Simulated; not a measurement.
# FeC2N2Se2, a composed functional: a self-consistent calculation at fixed positions

Program: an electronic-structure code (development build), plane waves with its own PAW datasets. The cell is a known structure type with other elements put in, then strained and with its atoms displaced. It was generated, and needn't be a real material.

## Input

Lengths are in Å, energies in eV and positions fractional. Keys for the starting density, mixing and convergence are left out.

```yaml
crystal:
  lattice:
    - [-0.026813, 3.882871, 0.016832]
    - [5.486125, -1.97952, 0.007397]
    - [1.630117, -0.038261, -6.087548]
  atoms:
    - { symbol: Fe, position: [0.99612, 0.999723, 0.002955] }
    - { symbol: C, position: [0.757499, 0.523907, 0.775255] }
    - { symbol: C, position: [0.243773, 0.487793, 0.218303] }
    - { symbol: "N", position: [0.853665, 0.71649, 0.821681] }
    - { symbol: "N", position: [0.135065, 0.282447, 0.179488] }
    - { symbol: Se, position: [0.61382, 0.216383, 0.733854] }
    - { symbol: Se, position: [0.392265, 0.777718, 0.266404] }
kpoints:
  mp_grid: { grid: [4, 2, 2], shift: [0, 0, 0] }
magnetization:
  spin_polarized: false
scf:
  occupations: { method: gaussian, width: 0.0272 }
hamiltonian:
  pseudopotentials: { kind: paw }
  xc:
    exchange: pbe
    correlation: pbe
    exx: { coeff: 0.26, omega: 0.192 }
basis:
  ecutwfc: 420
```

## Result

The hybrid ran on the mesh above. Its free energy and density were then corrected to a 5×4×3 mesh, by adding the change that a PBE run showed between the two meshes.

- Free energy: -16686.5219 eV per cell, -2383.7888 eV per atom (its zero depends on the PAW datasets)
- Valence electrons: 66
- k-points at the start of the run: 12
- Spin: not polarised

Electrons near each atom are the smooth valence density's integral over a sphere (radii in Å: Fe 1.40, C 1.06, N 1.02, Se 1.40). The spheres may overlap, only waves up to 11 Å⁻¹ are summed, and the values aren't ionic charges.

| Atom | Electrons |
|---|---|
| Fe 1 | 15.35 |
| C 2 | 4.79 |
| C 3 | 4.73 |
| N 4 | 5.33 |
| N 5 | 5.22 |
| Se 6 | 15.32 |
| Se 7 | 15.48 |

Long-wave Fourier components of the smooth valence density, as its integral over the cell times exp(-iG·r), in electrons:

| h k l | d, Å | Re | Im |
|---|---|---|---|
| 0 0 1 | 6.092 | 16.7 | -0.27 |
| 0 1 0 | 5.290 | 11.2 | 0.32 |
| 0 1 1 | 4.622 | 29.0 | 0.26 |
| 1 -1 0 | 3.658 | -1.04 | 1.16 |
| 1 0 0 | 3.632 | -0.91 | 0.83 |
| 0 1 -1 | 3.568 | -5.83 | -0.15 |
| 1 -1 -1 | 3.279 | -8.41 | 0.77 |
| 1 0 1 | 3.235 | -8.53 | 0.18 |
| 0 0 2 | 3.046 | -18.3 | -0.51 |
| 1 0 -1 | 3.016 | 37.8 | 0.34 |
| 1 -1 1 | 3.010 | 37.6 | -0.10 |
| 0 1 2 | 2.991 | 2.72 | -0.54 |
| 0 2 1 | 2.691 | 21.8 | 0.09 |
| 0 2 0 | 2.645 | -9.96 | -0.99 |

This state isn't known to be the ground state.
